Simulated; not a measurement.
# Fe2O2, r2SCAN: a self-consistent calculation at fixed positions

Program: an electronic-structure code (development build), plane waves with its own PAW datasets. The cell is a known structure type with other elements put in, at an estimated volume. It was generated, and needn't be a real material.

## Input

Lengths are in Å, energies in eV and positions fractional. Keys for the starting density, mixing and convergence are left out.

```yaml
crystal:
  lattice:
    - [2.18593847, 2.18593847, 0.0]
    - [-2.18593847, 2.18593847, 0.0]
    - [0.0, 0.0, 4.37187694]
  atoms:
    - { symbol: Fe, position: [0.0, 0.0, 0.0], spin: 4.0 }
    - { symbol: Fe, position: [0.5, 0.5, 0.5], spin: 4.0 }
    - { symbol: O, position: [0.0, 0.0, 0.5] }
    - { symbol: O, position: [0.5, 0.5, 0.0] }
kpoints:
  mp_grid: { grid: [6, 6, 4], shift: [0.0, 0.0, 0.5] }
magnetization:
  spin_polarized: true
scf:
  occupations: { method: gaussian, width: 0.047 }
hamiltonian:
  pseudopotentials: { kind: paw }
  xc: r2scan
basis:
  ecutwfc: 500
```

## Result

- Free energy: -10108.5291 eV per cell, -2527.1323 eV per atom (its zero depends on the PAW datasets)
- Energy extrapolated to zero smearing: -10108.5279 eV per cell
- Valence electrons: 44
- k-points at the start of the run: 72 (the crystal's symmetry wasn't imposed)
- Spin: collinear
- Total spin moment of the cell: about 8.0 μB

Electrons near each atom are the smooth valence density's integral over a sphere (radii in Å: Fe 1.40, O 0.95). The spheres may overlap, only waves up to 11 Å⁻¹ are summed, and the values aren't ionic charges. The spin moments are the program's own, from other spheres that don't overlap.

| Atom | Electrons | Spin moment, μB |
|---|---|---|
| Fe 1 | 15.29 | 3.53 |
| Fe 2 | 15.29 | 3.53 |
| O 3 | 5.73 | 0.28 |
| O 4 | 5.73 | 0.28 |

Long-wave Fourier components of the smooth valence density, as its integral over the cell times exp(-iG·r), in electrons:

| h k l | d, Å | Re | Im |
|---|---|---|---|
| 0 1 1 | 2.524 | 12.4 | 0.00 |
| 0 1 -1 | 2.524 | 12.5 | 0.00 |
| 1 0 1 | 2.524 | 12.5 | 0.00 |
| 1 0 -1 | 2.524 | 12.5 | 0.00 |
| 0 0 2 | 2.186 | 25.1 | 0.00 |
| 1 1 0 | 2.186 | 25.1 | 0.00 |
| 1 -1 0 | 2.186 | 25.1 | 0.00 |
| 1 1 -1 | 1.955 | 0.14 | 0.00 |
| 1 -1 1 | 1.955 | -0.14 | 0.00 |
| 1 0 2 | 1.785 | -0.08 | 0.00 |
| 1 0 -2 | 1.785 | 0.08 | 0.00 |
| 0 2 0 | 1.546 | 16.4 | 0.00 |
| 1 1 2 | 1.546 | 16.3 | 0.00 |
| 1 1 -2 | 1.546 | 16.5 | 0.00 |

This state isn't known to be the ground state.
